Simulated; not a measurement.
# I2O2Br2, PBE: a self-consistent calculation at fixed positions

Program: an electronic-structure code (development build), plane waves with its own PAW datasets. The cell matches entry 9009193 of the Crystallography Open Database, at 1.040 times its volume per atom.

## Input

Lengths are in Å, energies in eV and positions fractional. Keys for the starting density, mixing and convergence are left out.

```yaml
crystal:
  lattice:
    - [4.101667, 0.0, 0.0]
    - [0.0, 3.657969, 0.0]
    - [0.0, 0.0, 8.7615]
  atoms:
    - { symbol: I, position: [0.0, 0.5, 0.113] }
    - { symbol: I, position: [0.5, 0.0, 0.887] }
    - { symbol: O, position: [0.0, 0.0, 0.98] }
    - { symbol: O, position: [0.5, 0.5, 0.02] }
    - { symbol: Br, position: [0.0, 0.0, 0.336] }
    - { symbol: Br, position: [0.5, 0.5, 0.664] }
kpoints:
  mp_grid: { grid: [5, 5, 2], shift: [0.0, 0.0, 0.5] }
magnetization:
  spin_polarized: false
scf:
  occupations: { method: fermi_dirac }
  lower_state_search: "off"
hamiltonian:
  pseudopotentials: { kind: paw }
  xc: pbe
basis:
  ecutwfc: 420
```

## Result

- Free energy: -21716.8748 eV per cell, -3619.4791 eV per atom (its zero depends on the PAW datasets)
- Energy extrapolated to zero smearing: -21716.8126 eV per cell
- Valence electrons: 60
- k-points at the start of the run: 9
- Spin: not polarised

Electrons near each atom are the smooth valence density's integral over a sphere (radii in Å: I 1.40, O 0.95, Br 1.40). The spheres may overlap, only waves up to 11 Å⁻¹ are summed, and the values aren't ionic charges.

| Atom | Electrons |
|---|---|
| I 1 | 15.19 |
| I 2 | 15.19 |
| O 3 | 5.69 |
| O 4 | 5.69 |
| Br 5 | 6.11 |
| Br 6 | 6.11 |

Long-wave Fourier components of the smooth valence density, as its integral over the cell times exp(-iG·r), in electrons:

| h k l | d, Å | Re | Im |
|---|---|---|---|
| 0 0 1 | 8.761 | 28.7 | 0.00 |
| 0 0 2 | 4.381 | 9.49 | 0.00 |
| 1 0 1 | 3.715 | 0.00 | -20.6 |
| 1 0 -1 | 3.715 | 0.00 | 20.6 |
| 0 1 1 | 3.376 | 0.00 | 9.50 |
| 0 1 -1 | 3.376 | 0.00 | -9.50 |
| 1 0 2 | 2.994 | 0.00 | -12.5 |
| 1 0 -2 | 2.994 | 0.00 | 12.5 |
| 0 0 3 | 2.921 | 3.13 | 0.00 |
| 0 1 2 | 2.808 | 0.00 | 25.2 |
| 0 1 -2 | 2.808 | 0.00 | -25.2 |
| 1 1 0 | 2.730 | -5.52 | 0.00 |
| 1 -1 0 | 2.730 | -5.52 | 0.00 |
| 1 1 1 | 2.606 | -7.56 | 0.00 |

This state isn't known to be the ground state.
